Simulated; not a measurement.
# O8Pr4Rh2, r2SCAN: a self-consistent calculation at fixed positions

Program: an electronic-structure code (development build), plane waves with its own PAW datasets. The cell is a known structure type with other elements put in, at an estimated volume. It was generated, and needn't be a real material.

## Input

Lengths are in Å, energies in eV and positions fractional. Keys for the starting density, mixing and convergence are left out.

```yaml
crystal:
  lattice:
    - [5.25962, 0.0, 0.0]
    - [2.62981, -6.38568, 0.0]
    - [0.0, 0.0, -5.328747]
  atoms:
    - { symbol: O, position: [0.329, 0.342, 0.5] }
    - { symbol: O, position: [0.171, 0.658, 0.0] }
    - { symbol: O, position: [0.671, 0.658, 0.5] }
    - { symbol: O, position: [0.829, 0.342, 0.0] }
    - { symbol: Pr, position: [0.134, 0.732, 0.516] }
    - { symbol: Pr, position: [0.366, 0.268, 0.016] }
    - { symbol: Pr, position: [0.866, 0.268, 0.484] }
    - { symbol: Pr, position: [0.634, 0.732, 0.984] }
    - { symbol: Rh, position: [0.5, 0.0, 0.5] }
    - { symbol: Rh, position: [0.0, 0.0, 0.0] }
    - { symbol: O, position: [0.668, 0.164, 0.75] }
    - { symbol: O, position: [0.832, 0.836, 0.25] }
    - { symbol: O, position: [0.332, 0.836, 0.25] }
    - { symbol: O, position: [0.168, 0.164, 0.75] }
kpoints:
  mp_grid: { grid: [4, 3, 4], shift: [0.5, 0.5, 0.0] }
magnetization:
  spin_polarized: false
scf:
  occupations: { method: methfessel_paxton, width: 0.0131 }
  lower_state_search: standard
hamiltonian:
  pseudopotentials: { kind: paw }
  xc: r2scan
basis:
  ecutwfc: 500
```

## Result

- Free energy: -45174.6027 eV per cell, -3226.7573 eV per atom (its zero depends on the PAW datasets)
- Energy extrapolated to zero smearing: -45174.6029 eV per cell
- Valence electrons: 134
- k-points at the start of the run: 18
- Spin: not polarised

Electrons near each atom are the smooth valence density's integral over a sphere (radii in Å: O 0.95, Pr 1.40, Rh 1.40). The spheres may overlap, only waves up to 11 Å⁻¹ are summed, and the values aren't ionic charges.

| Atom | Electrons |
|---|---|
| O 1 | 5.64 |
| O 2 | 5.64 |
| O 3 | 5.64 |
| O 4 | 5.64 |
| Pr 5 | 10.78 |
| Pr 6 | 10.78 |
| Pr 7 | 10.78 |
| Pr 8 | 10.78 |
| Rh 9 | 16.51 |
| Rh 10 | 16.51 |
| O 11 | 5.87 |
| O 12 | 5.87 |
| O 13 | 5.87 |
| O 14 | 5.87 |

Long-wave Fourier components of the smooth valence density, as its integral over the cell times exp(-iG·r), in electrons:

| h k l | d, Å | Re | Im |
|---|---|---|---|
| 0 1 0 | 6.386 | 24.7 | 0.00 |
| 0 1 1 | 4.091 | 14.5 | 0.00 |
| 0 1 -1 | 4.091 | -14.5 | 0.00 |
| 1 0 1 | 3.592 | 15.1 | 0.00 |
| 1 0 -1 | 3.592 | 15.1 | 0.00 |
| 1 1 1 | 3.592 | 15.1 | 0.00 |
| 1 1 -1 | 3.592 | 15.1 | 0.00 |
| 0 2 0 | 3.193 | -17.5 | 0.00 |
| 1 2 1 | 2.811 | 19.5 | 0.00 |
| 1 2 -1 | 2.811 | 19.5 | 0.00 |
| 1 -1 1 | 2.811 | 19.5 | 0.00 |
| 1 -1 -1 | 2.811 | 19.5 | 0.00 |
| 0 2 1 | 2.739 | 15.2 | 0.00 |
| 0 2 -1 | 2.739 | -15.2 | 0.00 |

This state isn't known to be the ground state.
